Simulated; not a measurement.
# Se4Ag4Pb4, PBE with spin-orbit coupling: a self-consistent calculation at fixed positions

Program: an electronic-structure code (development build), plane waves with its own PAW datasets. The cell is a known structure type with other elements put in, then strained and with its atoms displaced. It was generated, and needn't be a real material.

## Input

Lengths are in Å, energies in eV and positions fractional. Keys for the starting density, mixing and convergence are left out.

```yaml
crystal:
  lattice:
    - [7.69768, 0.032399, -0.066129]
    - [0.020099, 4.755246, -0.036571]
    - [-0.076872, -0.06853, 8.989847]
  atoms:
    - { symbol: Se, position: [0.332317, 0.242608, 0.112897] }
    - { symbol: Se, position: [0.185411, 0.747299, 0.591826] }
    - { symbol: Se, position: [0.818508, 0.250049, 0.404425] }
    - { symbol: Se, position: [0.69792, 0.732725, 0.893633] }
    - { symbol: Ag, position: [0.660185, 0.256718, 0.08858] }
    - { symbol: Ag, position: [0.818769, 0.748465, 0.573573] }
    - { symbol: Ag, position: [0.162672, 0.248927, 0.412841] }
    - { symbol: Ag, position: [0.319765, 0.763548, 0.923846] }
    - { symbol: Pb, position: [0.484197, 0.245191, 0.680097] }
    - { symbol: Pb, position: [0.002576, 0.741212, 0.18574] }
    - { symbol: Pb, position: [0.004043, 0.246225, 0.818742] }
    - { symbol: Pb, position: [0.508822, 0.729546, 0.328591] }
kpoints:
  mp_grid: { grid: [3, 4, 2], shift: [0.0, 0.5, 0.0] }
magnetization:
  noncollinear: true
  spin_orbit: true
scf:
  occupations: { method: fermi_dirac }
hamiltonian:
  pseudopotentials: { kind: paw_fr }
  xc: pbe
basis:
  ecutwfc: 420
```

## Result

- Free energy: -100029.1263 eV per cell, -8335.7605 eV per atom (its zero depends on the PAW datasets)
- Energy extrapolated to zero smearing: -100029.0233 eV per cell
- Valence electrons: 196
- k-points at the start of the run: 12
- Spin: spinor wavefunctions, with every site's spin moment under 0.01 μB

Electrons near each atom are the smooth valence density's integral over a sphere (radii in Å: Se 1.40, Ag 1.40, Pb 1.40). The spheres may overlap, only waves up to 11 Å⁻¹ are summed, and the values aren't ionic charges.

| Atom | Electrons |
|---|---|
| Se 1 | 14.88 |
| Se 2 | 14.81 |
| Se 3 | 14.86 |
| Se 4 | 14.79 |
| Ag 5 | 17.93 |
| Ag 6 | 17.90 |
| Ag 7 | 17.92 |
| Ag 8 | 17.85 |
| Pb 9 | 11.84 |
| Pb 10 | 11.85 |
| Pb 11 | 11.84 |
| Pb 12 | 11.85 |

Long-wave Fourier components of the smooth valence density, as its integral over the cell times exp(-iG·r), in electrons:

| h k l | d, Å | Re | Im |
|---|---|---|---|
| 0 0 1 | 8.988 | -3.15 | -3.17 |
| 1 0 0 | 7.697 | -0.33 | -0.15 |
| 1 0 -1 | 5.896 | -26.8 | -2.53 |
| 1 0 1 | 5.798 | -26.9 | -0.29 |
| 0 1 0 | 4.755 | -1.79 | -0.17 |
| 0 0 2 | 4.494 | 21.9 | 1.27 |
| 0 1 -1 | 4.229 | 25.8 | -2.17 |
| 0 1 1 | 4.177 | -24.7 | 0.87 |
| 1 1 0 | 4.060 | -1.07 | -1.53 |
| 1 -1 0 | 4.030 | 2.04 | -5.73 |
| 1 0 -2 | 3.910 | 1.40 | -4.92 |
| 1 0 2 | 3.852 | 0.04 | 7.36 |
| 2 0 0 | 3.848 | -28.1 | -0.33 |
| 1 1 -1 | 3.731 | 6.11 | 2.94 |

This state isn't known to be the ground state.
